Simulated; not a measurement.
# W4Te8, a composed functional: a self-consistent calculation at fixed positions

Program: an electronic-structure code (development build), plane waves with its own PAW datasets. The cell is strained, with displaced atoms. It was generated, and needn't be a real material.

## Input

Lengths are in Å, energies in eV and positions fractional. Keys for the starting density, mixing and convergence are left out.

```yaml
crystal:
  lattice:
    - [6.382904, -0.069588, 0.003632]
    - [-0.038727, 3.503425, 0.074655]
    - [0.008135, 0.300455, 13.719725]
  atoms:
    - { symbol: W, position: [0.568807, 0.996162, 0.999777] }
    - { symbol: W, position: [0.455715, 0.516861, 0.497812] }
    - { symbol: W, position: [0.894619, 0.437772, 0.000111] }
    - { symbol: W, position: [0.063596, 0.973739, 0.473908] }
    - { symbol: Te, position: [0.291908, 0.424874, 0.097333] }
    - { symbol: Te, position: [0.667948, 0.943565, 0.590581] }
    - { symbol: Te, position: [0.39366, 0.999604, 0.337673] }
    - { symbol: Te, position: [0.674037, 0.395176, 0.84801] }
    - { symbol: Te, position: [0.870181, 0.497988, 0.365711] }
    - { symbol: Te, position: [0.179156, 0.043452, 0.891384] }
    - { symbol: Te, position: [0.857934, 0.902972, 0.151115] }
    - { symbol: Te, position: [0.172109, 0.47622, 0.64344] }
kpoints:
  mp_grid: { grid: [3, 5, 2], shift: [0.5, 0.5, 0.0] }
magnetization:
  spin_polarized: false
scf:
  occupations: { method: fermi_dirac, width: 0.0269 }
  lower_state_search: "off"
hamiltonian:
  pseudopotentials: { kind: paw }
  xc: { exchange: rpbe, correlation: lyp }
basis:
  ecutwfc: 420
```

## Result

- Free energy: -97412.2911 eV per cell, -8117.6909 eV per atom (its zero depends on the PAW datasets)
- Energy extrapolated to zero smearing: -97412.2841 eV per cell
- Valence electrons: 184
- k-points at the start of the run: 16
- Spin: not polarised

Electrons near each atom are the smooth valence density's integral over a sphere (radii in Å: W 1.40, Te 1.40). The spheres may overlap, only waves up to 11 Å⁻¹ are summed, and the values aren't ionic charges.

| Atom | Electrons |
|---|---|
| W 1 | 12.56 |
| W 2 | 12.55 |
| W 3 | 12.65 |
| W 4 | 12.37 |
| Te 5 | 14.22 |
| Te 6 | 14.41 |
| Te 7 | 14.18 |
| Te 8 | 14.34 |
| Te 9 | 14.32 |
| Te 10 | 14.17 |
| Te 11 | 14.28 |
| Te 12 | 14.14 |

Long-wave Fourier components of the smooth valence density, as its integral over the cell times exp(-iG·r), in electrons:

| h k l | d, Å | Re | Im |
|---|---|---|---|
| 0 0 1 | 13.710 | 1.78 | -5.74 |
| 0 0 2 | 6.855 | 41.2 | 4.82 |
| 1 0 0 | 6.382 | 1.10 | 2.93 |
| 1 0 1 | 5.790 | 4.71 | 3.46 |
| 1 0 -1 | 5.782 | 1.88 | 12.2 |
| 1 0 2 | 4.675 | -6.43 | -1.56 |
| 1 0 -2 | 4.667 | -0.20 | 2.45 |
| 0 0 3 | 4.570 | 3.99 | 2.95 |
| 1 0 3 | 3.719 | -6.08 | -9.92 |
| 1 0 -3 | 3.712 | 3.39 | 3.87 |
| 0 1 0 | 3.500 | 1.12 | -6.89 |
| 0 0 4 | 3.428 | -34.7 | -11.2 |
| 0 1 1 | 3.427 | 9.38 | -20.9 |
| 0 1 -1 | 3.357 | -7.58 | -6.44 |

This state isn't known to be the ground state.
